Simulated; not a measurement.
# B2La, a composed functional: a self-consistent calculation at fixed positions

Program: an electronic-structure code (development build), plane waves with its own PAW datasets. The cell is a known structure type with other elements put in, then strained and with its atoms displaced. It was generated, and needn't be a real material.

## Input

Lengths are in Å, energies in eV and positions fractional. Keys for the starting density, mixing and convergence are left out.

```yaml
crystal:
  lattice:
    - [3.819233, 0.000823, -0.008203]
    - [-1.908903, 3.333283, -0.002555]
    - [-0.008386, -0.007857, 3.888927]
  atoms:
    - { symbol: B, position: [0.329816, 0.674979, 0.497315] }
    - { symbol: B, position: [0.699527, 0.324896, 0.490191] }
    - { symbol: La, position: [0.991313, 0.989114, 0.00646] }
kpoints:
  mp_grid: { grid: [5, 5, 5], shift: [0.0, 0.0, 0.0] }
magnetization:
  spin_polarized: false
scf:
  occupations: { method: fermi_dirac }
  lower_state_search: "off"
hamiltonian:
  pseudopotentials: { kind: paw }
  xc:
    exchange: { pbe: { weight: 1.0, kappa: 0.463, mu: 0.1004 } }
    correlation: pbe
basis:
  ecutwfc: 420
```

## Result

- Free energy: -6423.1824 eV per cell, -2141.0608 eV per atom (its zero depends on the PAW datasets)
- Energy extrapolated to zero smearing: -6423.1567 eV per cell
- Valence electrons: 17
- k-points at the start of the run: 63
- Spin: not polarised

Electrons near each atom are the smooth valence density's integral over a sphere (radii in Å: B 1.15, La 1.40). The spheres may overlap, only waves up to 11 Å⁻¹ are summed, and the values aren't ionic charges.

| Atom | Electrons |
|---|---|
| B 1 | 2.43 |
| B 2 | 2.44 |
| La 3 | 8.27 |

Long-wave Fourier components of the smooth valence density, as its integral over the cell times exp(-iG·r), in electrons:

| h k l | d, Å | Re | Im |
|---|---|---|---|
| 0 0 1 | 3.889 | 2.14 | -0.40 |
| 0 1 0 | 3.334 | 3.27 | 0.33 |
| 1 0 0 | 3.315 | 3.44 | 0.38 |
| 1 -1 0 | 3.313 | 2.70 | 0.12 |
| 0 1 -1 | 2.536 | 3.71 | 0.27 |
| 1 0 -1 | 2.530 | 3.50 | 0.16 |
| 0 1 1 | 2.526 | 3.61 | 0.11 |
| 1 -1 -1 | 2.524 | 3.99 | -0.10 |
| 1 -1 1 | 2.520 | 3.91 | -0.21 |
| 1 0 1 | 2.515 | 3.56 | 0.00 |
| 0 0 2 | 1.944 | 1.80 | -0.04 |
| 1 1 0 | 1.921 | 1.75 | 0.09 |
| 1 -2 0 | 1.921 | 1.78 | -0.15 |
| 2 -1 0 | 1.910 | 1.69 | -0.07 |

This state isn't known to be the ground state.
